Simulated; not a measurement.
# NbC4O4, BLYP: a self-consistent calculation at fixed positions

Program: an electronic-structure code (development build), plane waves with its own PAW datasets. The system is an isolated atom, molecule or cluster in a periodic box.

## Input

Lengths are in Å, energies in eV and positions fractional. Keys for the starting density, mixing and convergence are left out.

```yaml
crystal:
  lattice:
    - [15.121369, 0.0, 0.0]
    - [0.0, 16.514878, 0.0]
    - [0.0, 0.0, 17.569185]
  atoms:
    - { symbol: Nb, position: [0.500537748, 0.500161438, 0.500238021], spin: 1 }
    - { symbol: C, position: [0.472921222, 0.537117764, 0.625215126] }
    - { symbol: O, position: [0.459584655, 0.553184118, 0.687488515] }
    - { symbol: C, position: [0.592198261, 0.611751957, 0.487605776] }
    - { symbol: O, position: [0.636899801, 0.667537835, 0.480757854] }
    - { symbol: C, position: [0.529995355, 0.463965874, 0.375328071] }
    - { symbol: O, position: [0.542764474, 0.445756515, 0.312511485] }
    - { symbol: C, position: [0.408173772, 0.388095199, 0.513375359] }
    - { symbol: O, position: [0.363100199, 0.332462165, 0.518101145] }
kpoints:
  mp_grid: { grid: [1, 1, 1], shift: [0.0, 0.0, 0.0] }
magnetization:
  spin_polarized: true
scf:
  occupations: { method: gaussian, width: 0.0136 }
hamiltonian:
  pseudopotentials: { kind: paw }
  xc: blyp
basis:
  ecutwfc: 420
```

## Result

- Free energy: -7844.0389 eV per cell, -871.5599 eV per atom (its zero depends on the PAW datasets)
- Energy extrapolated to zero smearing: -7844.0389 eV per cell
- Valence electrons: 53
- k-points at the start of the run: 1
- Spin: collinear
- Total spin moment of the cell: about 3.0 μB

Electrons near each atom are the smooth valence density's integral over a sphere (radii in Å: Nb 1.40, C 1.06, O 0.95). The spheres may overlap, only waves up to 11 Å⁻¹ are summed, and the values aren't ionic charges. The spin moments are the program's own, from other spheres that don't overlap.

| Atom | Electrons | Spin moment, μB |
|---|---|---|
| Nb 1 | 11.21 | 1.19 |
| C 2 | 4.78 | 0.01 |
| O 3 | 5.97 | 0.03 |
| C 4 | 4.75 | 0.01 |
| O 5 | 5.96 | 0.03 |
| C 6 | 4.69 | 0.01 |
| O 7 | 5.94 | 0.03 |
| C 8 | 4.75 | 0.01 |
| O 9 | 5.96 | 0.03 |

Long-wave Fourier components of the smooth valence density, as its integral over the cell times exp(-iG·r), in electrons:

| h k l | d, Å | Re | Im |
|---|---|---|---|
| 0 0 1 | 17.569 | -42.3 | 0.00 |
| 0 1 0 | 16.515 | -43.3 | 0.00 |
| 1 0 0 | 15.121 | -45.9 | 0.21 |
| 0 1 1 | 12.033 | 30.2 | -0.03 |
| 0 1 -1 | 12.033 | 36.7 | 0.01 |
| 1 0 1 | 11.461 | 41.0 | -0.17 |
| 1 0 -1 | 11.461 | 30.7 | -0.09 |
| 1 1 0 | 11.153 | 29.7 | -0.20 |
| 1 -1 0 | 11.153 | 48.0 | -0.19 |
| 1 1 1 | 9.416 | -20.6 | 0.17 |
| 1 1 -1 | 9.416 | -19.1 | 0.10 |
| 1 -1 1 | 9.416 | -47.0 | 0.19 |
| 1 -1 -1 | 9.416 | -31.3 | 0.04 |
| 0 0 2 | 8.785 | 22.2 | 0.01 |

This state isn't known to be the ground state.
